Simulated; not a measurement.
# I4Ag4, PBEsol with spin-orbit coupling: a self-consistent calculation at fixed positions

Program: an electronic-structure code (development build), plane waves with its own PAW datasets. The cell is a known structure type with other elements put in, then strained and with its atoms displaced. It was generated, and needn't be a real material.

## Input

Lengths are in Å, energies in eV and positions fractional. Keys for the starting density, mixing and convergence are left out.

```yaml
crystal:
  lattice:
    - [4.646614, -0.073029, -0.004757]
    - [-0.073029, 4.73678, -0.034756]
    - [-0.01345, -0.098265, 13.300453]
  atoms:
    - { symbol: I, position: [0.334933, 0.258116, 0.164176] }
    - { symbol: I, position: [0.220178, 0.252358, 0.645509] }
    - { symbol: I, position: [0.804764, 0.754172, 0.33496] }
    - { symbol: I, position: [0.721754, 0.767424, 0.825725] }
    - { symbol: Ag, position: [0.985898, 0.977653, 0.977309] }
    - { symbol: Ag, position: [0.466796, 0.979485, 0.511638] }
    - { symbol: Ag, position: [0.477373, 0.480344, 0.000706] }
    - { symbol: Ag, position: [0.040053, 0.44038, 0.506424] }
kpoints:
  mp_grid: { grid: [4, 4, 2], shift: [0.0, 0.0, 0.5] }
magnetization:
  noncollinear: true
  spin_orbit: true
scf:
  occupations: { method: gaussian, width: 0.0316 }
hamiltonian:
  pseudopotentials: { kind: paw_fr }
  xc: pbesol
basis:
  ecutwfc: 420
```

## Result

- Free energy: -59837.7020 eV per cell, -7479.7127 eV per atom (its zero depends on the PAW datasets)
- Energy extrapolated to zero smearing: -59837.7020 eV per cell
- Valence electrons: 144
- k-points at the start of the run: 16
- Spin: spinor wavefunctions, with every site's spin moment under 0.01 μB

Electrons near each atom are the smooth valence density's integral over a sphere (radii in Å: I 1.40, Ag 1.40). The spheres may overlap, only waves up to 11 Å⁻¹ are summed, and the values aren't ionic charges.

| Atom | Electrons |
|---|---|
| I 1 | 15.07 |
| I 2 | 15.38 |
| I 3 | 15.01 |
| I 4 | 15.09 |
| Ag 5 | 17.92 |
| Ag 6 | 17.98 |
| Ag 7 | 17.97 |
| Ag 8 | 18.24 |

Long-wave Fourier components of the smooth valence density, as its integral over the cell times exp(-iG·r), in electrons:

| h k l | d, Å | Re | Im |
|---|---|---|---|
| 0 0 1 | 13.299 | -2.55 | 3.98 |
| 0 0 2 | 6.650 | 41.2 | -1.56 |
| 0 1 0 | 4.735 | 1.88 | -3.56 |
| 1 0 0 | 4.645 | -2.22 | -6.91 |
| 0 1 -1 | 4.481 | 0.50 | 0.29 |
| 0 1 1 | 4.440 | -2.25 | 8.69 |
| 0 0 3 | 4.433 | -1.85 | 13.7 |
| 1 0 -1 | 4.388 | -7.99 | 4.35 |
| 1 0 1 | 4.382 | -8.25 | 11.4 |
| 0 1 -2 | 3.884 | 43.5 | -12.7 |
| 0 1 2 | 3.830 | -43.9 | -2.06 |
| 1 0 -2 | 3.812 | 42.4 | -22.1 |
| 1 0 2 | 3.804 | -40.3 | -1.67 |
| 1 -1 0 | 3.369 | 44.3 | 3.18 |

This state isn't known to be the ground state.
